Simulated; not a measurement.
# CuO6FeBa2, r2SCAN: a self-consistent calculation at fixed positions

Program: an electronic-structure code (development build), plane waves with its own PAW datasets. The cell is a known structure type with other elements put in, at an estimated volume. It was generated, and needn't be a real material.

## Input

Lengths are in Å, energies in eV and positions fractional. Keys for the starting density, mixing and convergence are left out.

```yaml
crystal:
  lattice:
    - [0.0, 5.292169, 0.0]
    - [5.292169, 0.0, 0.0]
    - [2.646085, 2.646085, -4.090845]
  atoms:
    - { symbol: Cu, position: [0.0, 0.0, 0.0] }
    - { symbol: O, position: [0.244, 0.263, 0.0] }
    - { symbol: O, position: [0.263, 0.756, 0.0] }
    - { symbol: O, position: [0.756, 0.737, 0.0] }
    - { symbol: O, position: [0.737, 0.244, 0.0] }
    - { symbol: Fe, position: [0.5, 0.5, 0.0] }
    - { symbol: O, position: [0.281, 0.281, 0.438] }
    - { symbol: O, position: [0.719, 0.719, 0.562] }
    - { symbol: Ba, position: [0.75, 0.25, 0.5] }
    - { symbol: Ba, position: [0.25, 0.75, 0.5] }
kpoints:
  mp_grid: { grid: [4, 4, 5], shift: [0.0, 0.0, 0.5] }
magnetization:
  spin_polarized: false
scf:
  occupations: { method: fermi_dirac }
  lower_state_search: "off"
hamiltonian:
  pseudopotentials: { kind: paw }
  xc: r2scan
total_charge: 1
basis:
  ecutwfc: 500
```

## Result

- Free energy: -26469.8690 eV per cell, -2646.9869 eV per atom (its zero depends on the PAW datasets)
- Energy extrapolated to zero smearing: -26469.6988 eV per cell
- Valence electrons: 90
- k-points at the start of the run: 42
- Spin: not polarised

Electrons near each atom are the smooth valence density's integral over a sphere (radii in Å: Cu 1.40, O 0.95, Fe 1.40, Ba 1.40). The spheres may overlap, only waves up to 11 Å⁻¹ are summed, and the values aren't ionic charges.

| Atom | Electrons |
|---|---|
| Cu 1 | 19.25 |
| O 2 | 5.64 |
| O 3 | 5.64 |
| O 4 | 5.64 |
| O 5 | 5.64 |
| Fe 6 | 17.71 |
| O 7 | 5.64 |
| O 8 | 5.64 |
| Ba 9 | 7.41 |
| Ba 10 | 7.41 |

Long-wave Fourier components of the smooth valence density, as its integral over the cell times exp(-iG·r), in electrons:

| h k l | d, Å | Re | Im |
|---|---|---|---|
| 0 1 0 | 4.444 | 0.66 | 0.00 |
| 0 1 1 | 4.444 | 0.66 | 0.00 |
| 1 0 0 | 4.444 | 0.66 | 0.00 |
| 1 0 1 | 4.444 | 0.66 | 0.00 |
| 0 0 1 | 4.091 | 29.1 | 0.00 |
| 1 -1 0 | 3.742 | 28.1 | 0.00 |
| 1 1 1 | 3.742 | 28.1 | 0.00 |
| 1 1 2 | 2.761 | 22.3 | 0.00 |
| 1 -1 1 | 2.761 | 22.3 | 0.00 |
| 1 -1 -1 | 2.761 | 22.3 | 0.00 |
| 1 1 0 | 2.761 | 22.3 | 0.00 |
| 0 2 1 | 2.646 | 21.1 | 0.00 |
| 2 0 1 | 2.646 | 21.1 | 0.00 |
| 0 1 2 | 2.424 | 7.00 | 0.00 |

This state isn't known to be the ground state.
